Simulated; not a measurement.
# GeSrP2O8, PBEsol: a self-consistent calculation at fixed positions

Program: an electronic-structure code (development build), plane waves with its own PAW datasets. The cell is a slab in vacuum. It was generated, and needn't be a real material.

## Input

Lengths are in Å, energies in eV and positions fractional. Keys for the starting density, mixing and convergence are left out.

```yaml
crystal:
  lattice:
    - [4.599898, 0.0, 0.0]
    - [0.391019, -7.231518, 0.0]
    - [0.0, 0.0, 20.29640308]
  atoms:
    - { symbol: Ge, position: [0.043385, 0.003636, 0.41879342] }
    - { symbol: Sr, position: [0.062258, 0.498909, 0.42072855] }
    - { symbol: P, position: [0.558029, 0.811672, 0.49759138] }
    - { symbol: P, position: [0.941654, 0.233136, 0.55139225] }
    - { symbol: O, position: [0.38591, 0.960345, 0.46602755] }
    - { symbol: O, position: [0.129075, 0.066956, 0.57815689] }
    - { symbol: O, position: [0.472089, 0.615767, 0.48250255] }
    - { symbol: O, position: [0.018001, 0.407761, 0.56126728] }
    - { symbol: O, position: [0.878528, 0.809357, 0.4711359] }
    - { symbol: O, position: [0.93134, 0.202616, 0.47507406] }
    - { symbol: O, position: [0.637065, 0.205781, 0.58120658] }
    - { symbol: O, position: [0.563376, 0.83088, 0.56800449] }
kpoints:
  mp_grid: { grid: [4, 3, 1], shift: [0.0, 0.0, 0.0] }
magnetization:
  spin_polarized: false
scf:
  occupations: { method: fermi_dirac }
  lower_state_search: "off"
hamiltonian:
  pseudopotentials: { kind: paw }
  xc: pbesol
efield:
  axis: 3
  dipole_correction: true
basis:
  ecutwfc: 420
```

## Result

- Free energy: -13709.1975 eV per cell, -1142.4331 eV per atom (its zero depends on the PAW datasets)
- Energy extrapolated to zero smearing: -13709.0818 eV per cell
- Valence electrons: 82
- k-points at the start of the run: 7
- Spin: not polarised

Electrons near each atom are the smooth valence density's integral over a sphere (radii in Å: Ge 1.40, Sr 1.40, P 1.39, O 0.95). The spheres may overlap, only waves up to 11 Å⁻¹ are summed, and the values aren't ionic charges.

| Atom | Electrons |
|---|---|
| Ge 1 | 13.45 |
| Sr 2 | 8.00 |
| P 3 | 10.78 |
| P 4 | 10.72 |
| O 5 | 6.03 |
| O 6 | 5.63 |
| O 7 | 5.84 |
| O 8 | 5.99 |
| O 9 | 5.88 |
| O 10 | 5.91 |
| O 11 | 5.60 |
| O 12 | 5.82 |

Long-wave Fourier components of the smooth valence density, as the integral over the cell of the density times exp(-iG·r), in electrons:

| h k l | d, Å | Re | Im |
|---|---|---|---|
| 0 0 1 | 20.296 | -75.1 | -3.09 |
| 0 0 2 | 10.148 | 56.6 | 5.32 |
| 0 1 0 | 7.231 | 16.5 | -1.35 |
| 0 1 1 | 6.812 | -9.98 | -0.81 |
| 0 1 -1 | 6.812 | -19.5 | 1.66 |
| 0 0 3 | 6.766 | -31.9 | -6.45 |
| 0 1 2 | 5.889 | 1.63 | 4.37 |
| 0 1 -2 | 5.889 | 18.4 | -0.39 |
| 0 0 4 | 5.074 | 7.71 | 6.89 |
| 0 1 3 | 4.941 | 6.34 | -8.44 |
| 0 1 -3 | 4.941 | -14.0 | -1.61 |
| 1 0 0 | 4.593 | 17.3 | -0.46 |
| 1 0 1 | 4.480 | -18.4 | -7.47 |
| 1 0 -1 | 4.480 | -11.3 | 7.51 |

This state isn't known to be the ground state.
